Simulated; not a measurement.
# Mo2Li, HSE06: a self-consistent calculation at fixed positions

Program: an electronic-structure code (development build), plane waves with its own PAW datasets. The cell is a known structure type with other elements put in, at an estimated volume. It was generated, and needn't be a real material.

## Input

Lengths are in Å, energies in eV and positions fractional. Keys for the starting density, mixing and convergence are left out.

```yaml
crystal:
  lattice:
    - [3.17514471, 0.0, 0.0]
    - [-1.58757186, 2.7497575, 0.0]
    - [0.0, 0.0, 5.05667731]
  atoms:
    - { symbol: Mo, position: [0.3333, 0.6667, 0.25201], spin: 2.0 }
    - { symbol: Mo, position: [0.6667, 0.3333, 0.74799], spin: -2.0 }
    - { symbol: Li, position: [0.0, 0.0, 0.0] }
kpoints:
  mp_grid: { grid: [7, 7, 4], shift: [0, 0, 0] }
magnetization:
  spin_polarized: true
scf:
  occupations: { method: fermi_dirac }
hamiltonian:
  pseudopotentials: { kind: paw }
  xc: hse06
basis:
  ecutwfc: 420
```

## Result

- Free energy: -10115.3679 eV per cell, -3371.7893 eV per atom (its zero depends on the PAW datasets)
- Energy extrapolated to zero smearing: -10115.3262 eV per cell
- Valence electrons: 31
- k-points at the start of the run: 60
- Spin: collinear
- Total spin moment of the cell: about 0.0 μB

Electrons near each atom are the smooth valence density's integral over a sphere (radii in Å: Mo 1.40, Li 1.40). The spheres may overlap, only waves up to 11 Å⁻¹ are summed, and the values aren't ionic charges. The spin moments are the program's own, from other spheres that don't overlap.

| Atom | Electrons | Spin moment, μB |
|---|---|---|
| Mo 1 | 12.43 | 0.62 |
| Mo 2 | 12.43 | -0.62 |
| Li 3 | 5.03 | 0.00 |

Long-wave Fourier components of the smooth valence density, as its integral over the cell times exp(-iG·r), in electrons:

| h k l | d, Å | Re | Im |
|---|---|---|---|
| 0 0 1 | 5.057 | 2.26 | 0.00 |
| 0 1 0 | 2.750 | -5.07 | 0.00 |
| 1 0 0 | 2.750 | -5.07 | 0.00 |
| 1 -1 0 | 2.750 | -5.07 | 0.00 |
| 0 0 2 | 2.528 | -10.7 | 0.00 |
| 0 1 1 | 2.416 | 11.8 | 0.00 |
| 0 1 -1 | 2.416 | -8.37 | 0.00 |
| 1 0 1 | 2.416 | -8.37 | 0.00 |
| 1 0 -1 | 2.416 | 11.8 | 0.00 |
| 1 -1 1 | 2.416 | 11.8 | 0.00 |
| 1 -1 -1 | 2.416 | -8.36 | 0.00 |
| 0 1 2 | 1.861 | 5.00 | 0.00 |
| 0 1 -2 | 1.861 | 5.34 | 0.00 |
| 1 0 2 | 1.861 | 5.34 | 0.00 |

This state isn't known to be the ground state.
